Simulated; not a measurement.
# TiS2Li, a composed functional: a self-consistent calculation at fixed positions

Program: an electronic-structure code (development build), plane waves with its own PAW datasets. The cell is strained, with displaced atoms. It was generated, and needn't be a real material.

## Input

Lengths are in Å, energies in eV and positions fractional. Keys for the starting density, mixing and convergence are left out.

```yaml
crystal:
  lattice:
    - [3.42334, 0.015149, -0.010057]
    - [-1.69855, 3.013889, 0.030351]
    - [-0.016818, 0.048896, 5.73403]
  atoms:
    - { symbol: Ti, position: [0.932431, 0.969419, 0.979503] }
    - { symbol: S, position: [0.362168, 0.693462, 0.302554] }
    - { symbol: S, position: [0.698381, 0.338635, 0.73044] }
    - { symbol: Li, position: [0.00272, 0.988693, 0.490161] }
kpoints:
  mp_grid: { grid: [4, 4, 2], shift: [0, 0, 0] }
magnetization:
  spin_polarized: false
scf:
  occupations: { method: fermi_dirac }
hamiltonian:
  pseudopotentials: { kind: paw }
  xc:
    exchange: pbe
    correlation: pbe
    exx: { coeff: 0.39, omega: 0.254 }
basis:
  ecutwfc: 420
```

## Result

The hybrid ran on the mesh above. Its free energy and density were then corrected to a 6×6×3 mesh, by adding the change that a PBE run showed between the two meshes.

- Free energy: -4514.0373 eV per cell, -1128.5093 eV per atom (its zero depends on the PAW datasets)
- Valence electrons: 27
- k-points at the start of the run: 20
- Spin: not polarised

Electrons near each atom are the smooth valence density's integral over a sphere (radii in Å: Ti 1.40, S 1.32, Li 1.40). The spheres may overlap, only waves up to 11 Å⁻¹ are summed, and the values aren't ionic charges.

| Atom | Electrons |
|---|---|
| Ti 1 | 10.79 |
| S 2 | 5.43 |
| S 3 | 5.55 |
| Li 4 | 3.61 |

Long-wave Fourier components of the smooth valence density, as its integral over the cell times exp(-iG·r), in electrons:

| h k l | d, Å | Re | Im |
|---|---|---|---|
| 0 0 1 | 5.733 | 5.31 | 1.31 |
| 0 1 0 | 3.021 | 6.63 | 1.77 |
| 1 0 0 | 2.990 | 5.83 | 3.43 |
| 1 -1 0 | 2.967 | 5.84 | 1.76 |
| 0 0 2 | 2.867 | 4.04 | 3.00 |
| 0 1 1 | 2.692 | 8.52 | 0.99 |
| 1 0 1 | 2.654 | 0.76 | 4.28 |
| 0 1 -1 | 2.654 | 1.41 | 0.38 |
| 1 -1 -1 | 2.650 | 1.83 | 0.91 |
| 1 0 -1 | 2.647 | 8.30 | 1.66 |
| 1 -1 1 | 2.621 | 7.83 | 1.59 |
| 0 1 2 | 2.097 | 6.09 | 2.51 |
| 1 -1 -2 | 2.076 | 8.04 | -0.22 |
| 1 0 2 | 2.072 | 6.69 | 2.71 |

This state isn't known to be the ground state.
